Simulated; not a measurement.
# PdH3La, r2SCAN: a self-consistent calculation at fixed positions

Program: an electronic-structure code (development build), plane waves with its own PAW datasets. The cell is a known structure type with other elements put in, then strained and with its atoms displaced. It was generated, and needn't be a real material.

## Input

Lengths are in Å, energies in eV and positions fractional. Keys for the starting density, mixing and convergence are left out.

```yaml
crystal:
  lattice:
    - [3.68557, -0.028262, 0.069082]
    - [-0.028262, 3.673485, 0.01167]
    - [0.069082, 0.01167, 3.634599]
  atoms:
    - { symbol: Pd, position: [0.906144, 0.970903, 0.971443] }
    - { symbol: H, position: [0.496809, 0.014219, 0.997512] }
    - { symbol: H, position: [0.926905, 0.549453, 0.015801] }
    - { symbol: H, position: [0.002607, 0.028356, 0.524918] }
    - { symbol: La, position: [0.546105, 0.511919, 0.484707] }
kpoints:
  mp_grid: { grid: [5, 5, 5], shift: [0.0, 0.0, 0.0] }
magnetization:
  spin_polarized: false
scf:
  occupations: { method: gaussian, width: 0.1422 }
  lower_state_search: "off"
hamiltonian:
  pseudopotentials: { kind: paw }
  xc: r2scan
basis:
  ecutwfc: 500
```

## Result

- Free energy: -13299.4137 eV per cell, -2659.8827 eV per atom (its zero depends on the PAW datasets)
- Energy extrapolated to zero smearing: -13299.4118 eV per cell
- Valence electrons: 32
- k-points at the start of the run: 63
- Spin: not polarised

Electrons near each atom are the smooth valence density's integral over a sphere (radii in Å: Pd 1.40, H 0.66, La 1.40). The spheres may overlap, only waves up to 11 Å⁻¹ are summed, and the values aren't ionic charges.

| Atom | Electrons |
|---|---|
| Pd 1 | 18.12 |
| H 2 | 0.79 |
| H 3 | 0.79 |
| H 4 | 0.73 |
| La 5 | 8.42 |

Long-wave Fourier components of the smooth valence density, as its integral over the cell times exp(-iG·r), in electrons:

| h k l | d, Å | Re | Im |
|---|---|---|---|
| 1 0 0 | 3.683 | 6.63 | 9.41 |
| 0 1 0 | 3.673 | 8.57 | 2.89 |
| 0 0 1 | 3.633 | 8.56 | 1.92 |
| 1 0 1 | 2.637 | 9.86 | 7.00 |
| 1 -1 0 | 2.621 | 12.1 | 3.06 |
| 0 1 1 | 2.592 | 12.0 | 4.13 |
| 1 1 0 | 2.581 | 9.38 | 5.93 |
| 0 1 -1 | 2.574 | 12.4 | -0.37 |
| 1 0 -1 | 2.539 | 11.1 | 3.21 |
| 1 -1 1 | 2.148 | 3.54 | 4.37 |
| 1 1 1 | 2.136 | 1.44 | 7.31 |
| 1 -1 -1 | 2.104 | 4.80 | 1.72 |
| 1 1 -1 | 2.074 | 3.51 | 5.03 |
| 2 0 0 | 1.842 | 4.20 | 5.79 |

This state isn't known to be the ground state.
